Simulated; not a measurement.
# Ca2H2Br, r2SCAN: a self-consistent calculation at fixed positions

Program: an electronic-structure code (development build), plane waves with its own PAW datasets. The cell is a crystal's, with a point defect. It was generated, and needn't be a real material.

## Input

Lengths are in Å, energies in eV and positions fractional. Keys for the starting density, mixing and convergence are left out.

```yaml
crystal:
  lattice:
    - [3.90048, 0.000916, 0.010433]
    - [0.000916, 3.902562, 0.011901]
    - [0.021393, 0.024404, 7.948207]
  atoms:
    - { symbol: Ca, position: [0.99612, 0.491683, 0.148254] }
    - { symbol: Ca, position: [0.488152, 0.029223, 0.86442] }
    - { symbol: H, position: [0.028441, 0.009183, 0.001145] }
    - { symbol: H, position: [0.481405, 0.525186, 0.996084] }
    - { symbol: Br, position: [0.493545, 0.963359, 0.331253] }
kpoints:
  mp_grid: { grid: [5, 5, 3], shift: [0.5, 0.0, 0.5] }
magnetization:
  spin_polarized: false
scf:
  occupations: { method: fermi_dirac }
  lower_state_search: "off"
hamiltonian:
  pseudopotentials: { kind: paw }
  xc: r2scan
basis:
  ecutwfc: 500
```

## Result

- Free energy: -6472.8787 eV per cell, -1294.5757 eV per atom (its zero depends on the PAW datasets)
- Energy extrapolated to zero smearing: -6472.8363 eV per cell
- Valence electrons: 29
- k-points at the start of the run: 38
- Spin: not polarised

Electrons near each atom are the smooth valence density's integral over a sphere (radii in Å: Ca 1.40, H 0.66, Br 1.40). The spheres may overlap, only waves up to 11 Å⁻¹ are summed, and the values aren't ionic charges.

| Atom | Electrons |
|---|---|
| Ca 1 | 8.41 |
| Ca 2 | 8.42 |
| H 3 | 0.70 |
| H 4 | 0.69 |
| Br 5 | 6.12 |

Long-wave Fourier components of the smooth valence density, as its integral over the cell times exp(-iG·r), in electrons:

| h k l | d, Å | Re | Im |
|---|---|---|---|
| 0 0 1 | 7.948 | 10.1 | -5.84 |
| 0 0 2 | 3.974 | -3.11 | 3.94 |
| 0 1 0 | 3.902 | 3.92 | -0.49 |
| 1 0 0 | 3.900 | -4.10 | -0.78 |
| 0 1 1 | 3.511 | -0.09 | 5.09 |
| 1 0 1 | 3.509 | 1.76 | -6.83 |
| 0 1 -1 | 3.495 | -2.76 | -7.65 |
| 1 0 -1 | 3.494 | 1.09 | 5.98 |
| 0 1 2 | 2.793 | -0.22 | 12.2 |
| 1 0 2 | 2.791 | 1.07 | -12.6 |
| 1 0 -2 | 2.776 | -0.13 | 12.2 |
| 0 1 -2 | 2.776 | -0.64 | -12.2 |
| 1 1 0 | 2.759 | -11.2 | -0.69 |
| 1 -1 0 | 2.758 | -11.1 | -0.62 |

This state isn't known to be the ground state.
